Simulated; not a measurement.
# Ho2CuAu, PBE +U: a self-consistent calculation at fixed positions

Program: an electronic-structure code (development build), plane waves with its own PAW datasets. The cell is a known structure type with other elements put in, at an estimated volume. It was generated, and needn't be a real material.

## Input

Lengths are in Å, energies in eV and positions fractional. Keys for the starting density, mixing and convergence are left out.

```yaml
crystal:
  lattice:
    - [2.91688451, 0.0, 0.0]
    - [0.0, 3.78634072, 0.0]
    - [0.0, 0.0, 6.42743018]
  atoms:
    - { symbol: Ho, position: [0.5, 0.5, 0.779] }
    - { symbol: Cu, position: [0.5, 0.0, 0.539] }
    - { symbol: Au, position: [0.0, 0.5, 0.462] }
    - { symbol: Ho, position: [0.0, 0.0, 0.22] }
kpoints:
  mp_grid: { grid: [6, 5, 3], shift: [0.0, 0.0, 0.0] }
magnetization:
  spin_polarized: true
scf:
  occupations: { method: tetrahedron }
hamiltonian:
  pseudopotentials: { kind: paw }
  xc: pbe
  hubbard:
    projectors: all-electron-ortho-atomic
    sites: [{ species: Ho, l: f, u_eff: 4.49 }]
basis:
  ecutwfc: 420
```

## Result

- Free energy: -42406.3833 eV per cell, -10601.5958 eV per atom (its zero depends on the PAW datasets)
- Valence electrons: 80
- k-points at the start of the run: 46 (the crystal's symmetry wasn't imposed)
- Spin: collinear
- Total spin moment of the cell: about 8.6 μB

Electrons near each atom are the smooth valence density's integral over a sphere (radii in Å: Ho 1.40, Cu 1.40, Au 1.40). The spheres may overlap, only waves up to 11 Å⁻¹ are summed, and the values aren't ionic charges. The spin moments are the program's own, from other spheres that don't overlap.

| Atom | Electrons | Spin moment, μB |
|---|---|---|
| Ho 1 | 19.42 | 4.01 |
| Cu 2 | 19.64 | 0.04 |
| Au 3 | 18.78 | 0.02 |
| Ho 4 | 19.47 | 4.04 |

Long-wave Fourier components of the smooth valence density, as its integral over the cell times exp(-iG·r), in electrons:

| h k l | d, Å | Re | Im |
|---|---|---|---|
| 0 0 1 | 6.427 | -26.8 | 0.34 |
| 0 1 0 | 3.786 | 2.14 | 0.00 |
| 0 1 1 | 3.262 | -2.40 | -21.3 |
| 0 1 -1 | 3.262 | -2.40 | 21.3 |
| 0 0 2 | 3.214 | -2.06 | -1.56 |
| 1 0 0 | 2.917 | -2.99 | 0.00 |
| 1 0 1 | 2.656 | 3.28 | -29.8 |
| 1 0 -1 | 2.656 | 3.28 | 29.8 |
| 0 1 2 | 2.450 | 3.20 | -18.6 |
| 0 1 -2 | 2.450 | 3.20 | 18.6 |
| 1 1 0 | 2.311 | 0.28 | 0.00 |
| 1 -1 0 | 2.311 | 0.28 | 0.00 |
| 1 1 1 | 2.175 | 23.2 | -1.01 |
| 1 1 -1 | 2.175 | 23.2 | 1.01 |

This state isn't known to be the ground state. An open f shell has many self-consistent states, and a run often ends in a higher one.
